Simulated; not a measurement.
# K2LaAlF6, PBE: a self-consistent calculation at fixed positions

Program: an electronic-structure code (development build), plane waves with its own PAW datasets. The cell is disordered. It was generated, and needn't be a real material.

## Input

Lengths are in Å, energies in eV and positions fractional. Keys for the starting density, mixing and convergence are left out.

```yaml
crystal:
  lattice:
    - [5.780929, -0.418349, -0.906919]
    - [-0.564329, 5.259859, 0.517785]
    - [-0.125455, -0.076696, 5.409555]
  atoms:
    - { symbol: K, position: [0.038289, 0.696842, 0.074547] }
    - { symbol: K, position: [0.603576, 0.061473, 0.180041] }
    - { symbol: La, position: [0.099261, 0.290941, 0.621154] }
    - { symbol: Al, position: [0.339856, 0.840576, 0.635483] }
    - { symbol: F, position: [0.651753, 0.542257, 0.246668] }
    - { symbol: F, position: [0.612256, 0.719777, 0.87585] }
    - { symbol: F, position: [0.954223, 0.82186, 0.492205] }
    - { symbol: F, position: [0.045453, 0.16617, 0.159095] }
    - { symbol: F, position: [0.634661, 0.119769, 0.705418] }
    - { symbol: F, position: [0.767926, 0.879801, 0.664228] }
kpoints:
  mp_grid: { grid: [3, 4, 4], shift: [0.5, 0.5, 0.5] }
magnetization:
  spin_polarized: false
scf:
  occupations: { method: fermi_dirac }
  lower_state_search: "off"
hamiltonian:
  pseudopotentials: { kind: paw }
  xc: pbe
basis:
  ecutwfc: 420
```

## Result

- Free energy: -14709.5234 eV per cell, -1470.9523 eV per atom (its zero depends on the PAW datasets)
- Energy extrapolated to zero smearing: -14709.4410 eV per cell
- Valence electrons: 74
- k-points at the start of the run: 24
- Spin: not polarised

Electrons near each atom are the smooth valence density's integral over a sphere (radii in Å: K 1.40, La 1.40, Al 1.40, F 0.96). The spheres may overlap, only waves up to 11 Å⁻¹ are summed, and the values aren't ionic charges.

| Atom | Electrons |
|---|---|
| K 1 | 7.94 |
| K 2 | 7.92 |
| La 3 | 8.14 |
| Al 4 | 2.20 |
| F 5 | 6.65 |
| F 6 | 6.72 |
| F 7 | 6.70 |
| F 8 | 6.67 |
| F 9 | 6.74 |
| F 10 | 6.77 |

Long-wave Fourier components of the smooth valence density, as its integral over the cell times exp(-iG·r), in electrons:

| h k l | d, Å | Re | Im |
|---|---|---|---|
| 1 0 0 | 5.682 | 6.65 | 17.8 |
| 0 0 1 | 5.319 | -0.42 | 0.59 |
| 0 1 0 | 5.211 | 11.2 | 6.74 |
| 1 0 -1 | 4.245 | -2.71 | 3.12 |
| 1 -1 0 | 4.235 | 8.30 | 5.98 |
| 0 1 1 | 3.827 | -6.61 | 8.22 |
| 0 1 -1 | 3.625 | -1.21 | -3.46 |
| 1 -1 -1 | 3.619 | 6.13 | -0.21 |
| 1 0 1 | 3.600 | -7.80 | -4.66 |
| 1 1 0 | 3.538 | -8.46 | 6.52 |
| 1 -1 1 | 3.074 | -14.1 | 0.25 |
| 1 1 -1 | 3.039 | 6.78 | -0.07 |
| 1 1 1 | 2.861 | -6.80 | -13.8 |
| 2 0 0 | 2.841 | 8.65 | -24.7 |

This state isn't known to be the ground state.
